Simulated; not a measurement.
# Se2CrK, a composed functional: a self-consistent calculation at fixed positions

Program: an electronic-structure code (development build), plane waves with its own PAW datasets. The cell is strained, with displaced atoms. It was generated, and needn't be a real material.

## Input

Lengths are in Å, energies in eV and positions fractional. Keys for the starting density, mixing and convergence are left out.

```yaml
crystal:
  lattice:
    - [0.021176, 3.882985, -0.027151]
    - [3.281218, -1.923151, 0.042009]
    - [-1.148948, 1.988188, -7.549089]
  atoms:
    - { symbol: Se, position: [0.804417, 0.736683, 0.186071] }
    - { symbol: Se, position: [0.241053, 0.266031, 0.824491] }
    - { symbol: Cr, position: [0.500638, 0.995777, 0.995487], spin: 3.0 }
    - { symbol: K, position: [0.014763, 0.485036, 0.495963] }
kpoints:
  mp_grid: { grid: [3, 3, 1], shift: [0, 0, 0] }
magnetization:
  spin_polarized: true
scf:
  occupations: { method: gaussian, width: 0.0432 }
hamiltonian:
  pseudopotentials: { kind: paw }
  xc:
    exchange: pbe
    correlation: pbe
    exx: [{ coeff: 0.189, omega: 0.94 }, { coeff: 0.075 }]
basis:
  ecutwfc: 420
```

## Result

The hybrid ran on the mesh above. Its free energy and density were then corrected to a 5×6×3 mesh, by adding the change that a PBE run showed between the two meshes.

- Free energy: -15859.2895 eV per cell, -3964.8224 eV per atom (its zero depends on the PAW datasets)
- Valence electrons: 55
- k-points at the start of the run: 5
- Spin: collinear
- Total spin moment of the cell: about 3.0 μB

Electrons near each atom are the smooth valence density's integral over a sphere (radii in Å: Se 1.40, Cr 1.40, K 1.40). The spheres may overlap, only waves up to 11 Å⁻¹ are summed, and the values aren't ionic charges. The spin moments are the program's own, from other spheres that don't overlap.

| Atom | Electrons | Spin moment, μB |
|---|---|---|
| Se 1 | 15.09 | -0.13 |
| Se 2 | 15.13 | -0.12 |
| Cr 3 | 13.10 | 3.02 |
| K 4 | 7.86 | -0.01 |

Long-wave Fourier components of the smooth valence density, as its integral over the cell times exp(-iG·r), in electrons:

| h k l | d, Å | Re | Im |
|---|---|---|---|
| 0 0 1 | 7.525 | 17.6 | -0.27 |
| 0 0 2 | 3.762 | 0.42 | 1.96 |
| 1 0 0 | 3.322 | 0.12 | -1.12 |
| 1 -1 1 | 3.302 | -1.20 | -1.41 |
| 0 1 0 | 3.249 | 2.29 | -0.23 |
| 1 0 1 | 3.224 | 6.80 | -3.79 |
| 0 1 -1 | 3.174 | -6.39 | -0.18 |
| 1 -1 0 | 3.174 | 6.64 | -1.64 |
| 1 -1 2 | 2.893 | -31.4 | 3.98 |
| 1 0 -1 | 2.883 | -30.9 | 2.74 |
| 0 1 1 | 2.822 | 31.8 | 0.30 |
| 1 0 2 | 2.700 | 8.18 | -3.28 |
| 0 1 -2 | 2.681 | -9.97 | -1.28 |
| 1 -1 -1 | 2.653 | 8.99 | -1.79 |

This state isn't known to be the ground state.
